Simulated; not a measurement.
# Ni4C4O12, PBE +U: a self-consistent calculation at fixed positions

Program: an electronic-structure code (development build), plane waves with its own PAW datasets. The cell matches entry 9007712 of the Crystallography Open Database, at 1.012 times its volume per atom.

## Input

Lengths are in Å, energies in eV and positions fractional. Keys for the starting density, mixing and convergence are left out.

```yaml
crystal:
  lattice:
    - [4.62956833, 2.67287626, 9.86140116]
    - [-2.31478416, 1.33643813, 4.93070058]
    - [0.0, -2.6728863, 4.93070058]
  atoms:
    - { symbol: Ni, position: [0.0, 0.0, 0.0], spin: 2.0 }
    - { symbol: Ni, position: [0.5, 0.0, 0.0], spin: 2.0 }
    - { symbol: Ni, position: [0.25, 0.5, 0.5], spin: -2.0 }
    - { symbol: Ni, position: [0.75, 0.5, 0.5], spin: -2.0 }
    - { symbol: C, position: [0.125, 0.25, 0.25] }
    - { symbol: C, position: [0.625, 0.25, 0.25] }
    - { symbol: C, position: [0.375, 0.75, 0.75] }
    - { symbol: C, position: [0.875, 0.75, 0.75] }
    - { symbol: O, position: [0.48505, 0.25, 0.5299] }
    - { symbol: O, position: [0.98505, 0.25, 0.5299] }
    - { symbol: O, position: [0.26495, 0.9701, 0.25] }
    - { symbol: O, position: [0.76495, 0.9701, 0.25] }
    - { symbol: O, position: [0.125, 0.5299, 0.9701] }
    - { symbol: O, position: [0.625, 0.5299, 0.9701] }
    - { symbol: O, position: [0.01495, 0.75, 0.4701] }
    - { symbol: O, position: [0.51495, 0.75, 0.4701] }
    - { symbol: O, position: [0.23505, 0.0299, 0.75] }
    - { symbol: O, position: [0.73505, 0.0299, 0.75] }
    - { symbol: O, position: [0.375, 0.4701, 0.0299] }
    - { symbol: O, position: [0.875, 0.4701, 0.0299] }
kpoints:
  mp_grid: { grid: [3, 5, 5], shift: [0.0, 0.5, 0.5] }
magnetization:
  spin_polarized: true
scf:
  occupations: { method: fermi_dirac, width: 0.0208 }
hamiltonian:
  pseudopotentials: { kind: paw }
  xc: pbe
  hubbard:
    projectors: all-electron-ortho-atomic
    sites: [{ species: Ni, l: d, u_eff: 2.92 }]
basis:
  ecutwfc: 420
```

## Result

- Free energy: -31162.3187 eV per cell, -1558.1159 eV per atom (its zero depends on the PAW datasets)
- Energy extrapolated to zero smearing: -31162.3187 eV per cell
- Valence electrons: 160
- k-points at the start of the run: 38
- Spin: collinear
- Total spin moment of the cell: about 0.0 μB

Electrons near each atom are the smooth valence density's integral over a sphere (radii in Å: Ni 1.38, C 1.06, O 0.95). The spheres may overlap, only waves up to 11 Å⁻¹ are summed, and the values aren't ionic charges. The spin moments are the program's own, from other spheres that don't overlap.

| Atom | Electrons | Spin moment, μB |
|---|---|---|
| Ni 1 | 17.41 | 1.65 |
| Ni 2 | 17.41 | 1.65 |
| Ni 3 | 17.41 | -1.65 |
| Ni 4 | 17.41 | -1.65 |
| C 5 | 5.83 | 0.00 |
| C 6 | 5.83 | 0.00 |
| C 7 | 5.83 | 0.00 |
| C 8 | 5.83 | 0.00 |
| O 9 | 5.97 | 0.00 |
| O 10 | 5.97 | 0.00 |
| O 11 | 5.97 | 0.00 |
| O 12 | 5.97 | 0.00 |
| O 13 | 5.97 | 0.00 |
| O 14 | 5.97 | 0.00 |
| O 15 | 5.97 | 0.00 |
| O 16 | 5.97 | 0.00 |
| O 17 | 5.97 | 0.00 |
| O 18 | 5.97 | 0.00 |
| O 19 | 5.97 | 0.00 |
| O 20 | 5.97 | 0.00 |

Long-wave Fourier components of the smooth valence density, as its integral over the cell times exp(-iG·r), in electrons:

| h k l | d, Å | Re | Im |
|---|---|---|---|
| 0 1 1 | 3.525 | 35.9 | 0.00 |
| 2 0 1 | 3.525 | 35.9 | 0.00 |
| 2 1 0 | 3.525 | 35.9 | 0.00 |
| 2 1 2 | 2.718 | 68.6 | 0.00 |
| 4 1 1 | 2.718 | 68.6 | 0.00 |
| 2 2 1 | 2.718 | 68.6 | 0.00 |
| 4 2 2 | 2.465 | -3.86 | 0.00 |
| 2 0 -1 | 2.315 | 33.4 | 0.00 |
| 0 1 -1 | 2.315 | 33.4 | 0.00 |
| 2 -1 0 | 2.315 | 33.4 | 0.00 |
| 0 1 2 | 2.095 | -30.0 | 0.00 |
| 2 0 2 | 2.095 | 30.0 | 0.00 |
| 4 0 1 | 2.095 | -30.0 | 0.00 |
| 0 2 1 | 2.095 | 30.0 | 0.00 |

This state isn't known to be the ground state.
